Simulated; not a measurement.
# CuBi2Te4, a composed functional: a self-consistent calculation at fixed positions

Program: an electronic-structure code (development build), plane waves with its own PAW datasets. The cell is a known structure type with other elements put in, at an estimated volume. It was generated, and needn't be a real material.

## Input

Lengths are in Å, energies in eV and positions fractional. Keys for the starting density, mixing and convergence are left out.

```yaml
crystal:
  lattice:
    - [2.14635062, 3.71758488, 0.0]
    - [-2.14635062, 3.71758488, 0.0]
    - [0.0, -2.47838959, 13.50776214]
  atoms:
    - { symbol: Cu, position: [0.0, 0.0, 0.0] }
    - { symbol: Bi, position: [0.4249, 0.4249, 0.2747] }
    - { symbol: Bi, position: [0.5751, 0.5751, 0.7253] }
    - { symbol: Te, position: [0.1333, 0.1333, 0.3999] }
    - { symbol: Te, position: [0.8667, 0.8667, 0.6001] }
    - { symbol: Te, position: [0.2944, 0.2944, 0.8832] }
    - { symbol: Te, position: [0.7056, 0.7056, 0.1168] }
kpoints:
  mp_grid: { grid: [5, 5, 2], shift: [0.0, 0.0, 0.0] }
magnetization:
  spin_polarized: false
scf:
  occupations: { method: fermi_dirac, width: 0.045 }
  lower_state_search: "off"
hamiltonian:
  pseudopotentials: { kind: paw }
  xc: { exchange: { rpw86: 0.84, slater: 0.16 }, correlation: lda }
basis:
  ecutwfc: 420
```

## Result

- Free energy: -59862.2713 eV per cell, -8551.7530 eV per atom (its zero depends on the PAW datasets)
- Energy extrapolated to zero smearing: -59862.2469 eV per cell
- Valence electrons: 113
- k-points at the start of the run: 18
- Spin: not polarised

Electrons near each atom are the smooth valence density's integral over a sphere (radii in Å: Cu 1.40, Bi 1.40, Te 1.40). The spheres may overlap, only waves up to 11 Å⁻¹ are summed, and the values aren't ionic charges.

| Atom | Electrons |
|---|---|
| Cu 1 | 18.18 |
| Bi 2 | 12.75 |
| Bi 3 | 12.75 |
| Te 4 | 14.12 |
| Te 5 | 14.12 |
| Te 6 | 14.08 |
| Te 7 | 14.08 |

Long-wave Fourier components of the smooth valence density, as its integral over the cell times exp(-iG·r), in electrons:

| h k l | d, Å | Re | Im |
|---|---|---|---|
| 0 0 1 | 13.508 | 12.2 | 0.00 |
| 0 0 2 | 6.754 | 5.05 | 0.00 |
| 0 0 3 | 4.503 | 19.5 | 0.00 |
| 0 1 0 | 3.702 | 7.53 | 0.00 |
| 1 0 0 | 3.702 | 7.53 | 0.00 |
| 1 1 -1 | 3.702 | 7.52 | 0.00 |
| 0 1 -1 | 3.656 | 5.94 | 0.00 |
| 1 0 -1 | 3.656 | 5.94 | 0.00 |
| 1 1 0 | 3.656 | 5.94 | 0.00 |
| 0 1 1 | 3.490 | -1.61 | 0.00 |
| 1 0 1 | 3.490 | -1.61 | 0.00 |
| 1 1 -2 | 3.490 | -1.61 | 0.00 |
| 0 1 -2 | 3.379 | -2.98 | 0.00 |
| 1 0 -2 | 3.379 | -2.98 | 0.00 |

This state isn't known to be the ground state.
